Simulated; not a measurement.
# Ca2In4P4, r2SCAN: a self-consistent calculation at fixed positions

Program: an electronic-structure code (development build), plane waves with its own PAW datasets. The cell is strained, with displaced atoms. It was generated, and needn't be a real material.

## Input

Lengths are in Å, energies in eV and positions fractional. Keys for the starting density, mixing and convergence are left out.

```yaml
crystal:
  lattice:
    - [2.026826, 3.46466, -0.06008]
    - [-2.046173, 3.47583, -0.014343]
    - [-0.197959, -0.185974, 17.626279]
  atoms:
    - { symbol: Ca, position: [0.026062, 0.979658, 0.498618] }
    - { symbol: Ca, position: [0.988855, 0.030928, 0.012839] }
    - { symbol: In, position: [0.577975, 0.69487, 0.32907] }
    - { symbol: In, position: [0.390308, 0.344898, 0.835821] }
    - { symbol: In, position: [0.69585, 0.673978, 0.174697] }
    - { symbol: In, position: [0.353776, 0.35332, 0.68742] }
    - { symbol: P, position: [0.321361, 0.364061, 0.399321] }
    - { symbol: P, position: [0.691748, 0.677652, 0.899554] }
    - { symbol: P, position: [0.265666, 0.351041, 0.101516] }
    - { symbol: P, position: [0.657802, 0.729019, 0.594277] }
kpoints:
  mp_grid: { grid: [5, 5, 1], shift: [0.5, 0.0, 0.0] }
magnetization:
  spin_polarized: false
scf:
  occupations: { method: gaussian, width: 0.0103 }
  lower_state_search: "off"
hamiltonian:
  pseudopotentials: { kind: paw }
  xc: r2scan
basis:
  ecutwfc: 500
```

## Result

- Free energy: -29133.4794 eV per cell, -2913.3479 eV per atom (its zero depends on the PAW datasets)
- Energy extrapolated to zero smearing: -29133.4794 eV per cell
- Valence electrons: 92
- k-points at the start of the run: 13
- Spin: not polarised

Electrons near each atom are the smooth valence density's integral over a sphere (radii in Å: Ca 1.40, In 1.40, P 1.39). The spheres may overlap, only waves up to 11 Å⁻¹ are summed, and the values aren't ionic charges.

| Atom | Electrons |
|---|---|
| Ca 1 | 8.48 |
| Ca 2 | 8.49 |
| In 3 | 11.50 |
| In 4 | 11.58 |
| In 5 | 11.50 |
| In 6 | 11.37 |
| P 7 | 4.61 |
| P 8 | 4.59 |
| P 9 | 4.67 |
| P 10 | 4.43 |

Long-wave Fourier components of the smooth valence density, as the integral over the cell of the density times exp(-iG·r), in electrons:

| h k l | d, Å | Re | Im |
|---|---|---|---|
| 0 0 1 | 17.620 | 1.21 | -0.88 |
| 0 0 2 | 8.810 | -3.92 | 1.16 |
| 0 0 3 | 5.873 | -1.44 | -3.07 |
| 0 0 4 | 4.405 | -8.54 | -0.52 |
| 0 0 5 | 3.524 | -3.90 | -0.34 |
| 0 1 0 | 3.521 | -9.01 | 2.19 |
| 1 0 0 | 3.503 | -13.3 | -1.11 |
| 1 1 0 | 3.470 | -4.00 | 1.56 |
| 0 1 1 | 3.459 | 19.5 | -6.08 |
| 1 0 -1 | 3.456 | -14.3 | 5.22 |
| 0 1 -1 | 3.447 | -22.4 | -1.37 |
| 1 1 -1 | 3.418 | 21.2 | -1.40 |
| 1 0 1 | 3.416 | 18.2 | 0.62 |
| 1 1 1 | 3.390 | -25.4 | 3.67 |

This state isn't known to be the ground state.
